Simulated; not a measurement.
# F2O2KFe, r2SCAN: a self-consistent calculation at fixed positions

Program: an electronic-structure code (development build), plane waves with its own PAW datasets. The cell is a known structure type with other elements put in, at an estimated volume. It was generated, and needn't be a real material.

## Input

Lengths are in Å, energies in eV and positions fractional. Keys for the starting density, mixing and convergence are left out.

```yaml
crystal:
  lattice:
    - [1.227182, -3.749016, 0.0]
    - [0.0, 2.075355, -3.354699]
    - [5.113007, 3.749016, 0.0]
  atoms:
    - { symbol: F, position: [0.356, 0.644, 0.068] }
    - { symbol: F, position: [0.644, 0.356, 0.932] }
    - { symbol: O, position: [0.102, 0.898, 0.306] }
    - { symbol: O, position: [0.898, 0.102, 0.694] }
    - { symbol: K, position: [0.5, 0.5, 0.5] }
    - { symbol: Fe, position: [0.0, 0.0, 0.0] }
kpoints:
  mp_grid: { grid: [5, 5, 3], shift: [0.0, 0.0, 0.5] }
magnetization:
  spin_polarized: false
scf:
  occupations: { method: fermi_dirac }
  lower_state_search: "off"
hamiltonian:
  pseudopotentials: { kind: paw }
  xc: r2scan
basis:
  ecutwfc: 500
```

## Result

- Free energy: -8780.1887 eV per cell, -1463.3648 eV per atom (its zero depends on the PAW datasets)
- Energy extrapolated to zero smearing: -8780.0617 eV per cell
- Valence electrons: 51
- k-points at the start of the run: 24
- Spin: not polarised

Electrons near each atom are the smooth valence density's integral over a sphere (radii in Å: F 0.96, O 0.95, K 1.40, Fe 1.40). The spheres may overlap, only waves up to 11 Å⁻¹ are summed, and the values aren't ionic charges.

| Atom | Electrons |
|---|---|
| F 1 | 6.64 |
| F 2 | 6.64 |
| O 3 | 5.48 |
| O 4 | 5.48 |
| K 5 | 7.97 |
| Fe 6 | 15.77 |

Long-wave Fourier components of the smooth valence density, as its integral over the cell times exp(-iG·r), in electrons:

| h k l | d, Å | Re | Im |
|---|---|---|---|
| 0 0 1 | 5.917 | 14.9 | 0.00 |
| 0 1 0 | 3.355 | 6.62 | 0.00 |
| 1 0 0 | 3.355 | 6.62 | 0.00 |
| 1 -1 -1 | 3.355 | 6.62 | 0.00 |
| 0 1 1 | 3.188 | 16.8 | 0.00 |
| 1 0 -1 | 3.188 | 16.8 | 0.00 |
| 1 -1 0 | 3.188 | 16.8 | 0.00 |
| 0 0 2 | 2.958 | 16.4 | 0.00 |
| 0 1 -1 | 2.707 | -0.90 | 0.00 |
| 1 0 1 | 2.707 | -0.90 | 0.00 |
| 1 -1 -2 | 2.707 | -0.90 | 0.00 |
| 0 1 2 | 2.462 | 0.06 | 0.00 |
| 1 0 -2 | 2.462 | 0.06 | 0.00 |
| 1 -1 1 | 2.462 | 0.06 | 0.00 |

This state isn't known to be the ground state.
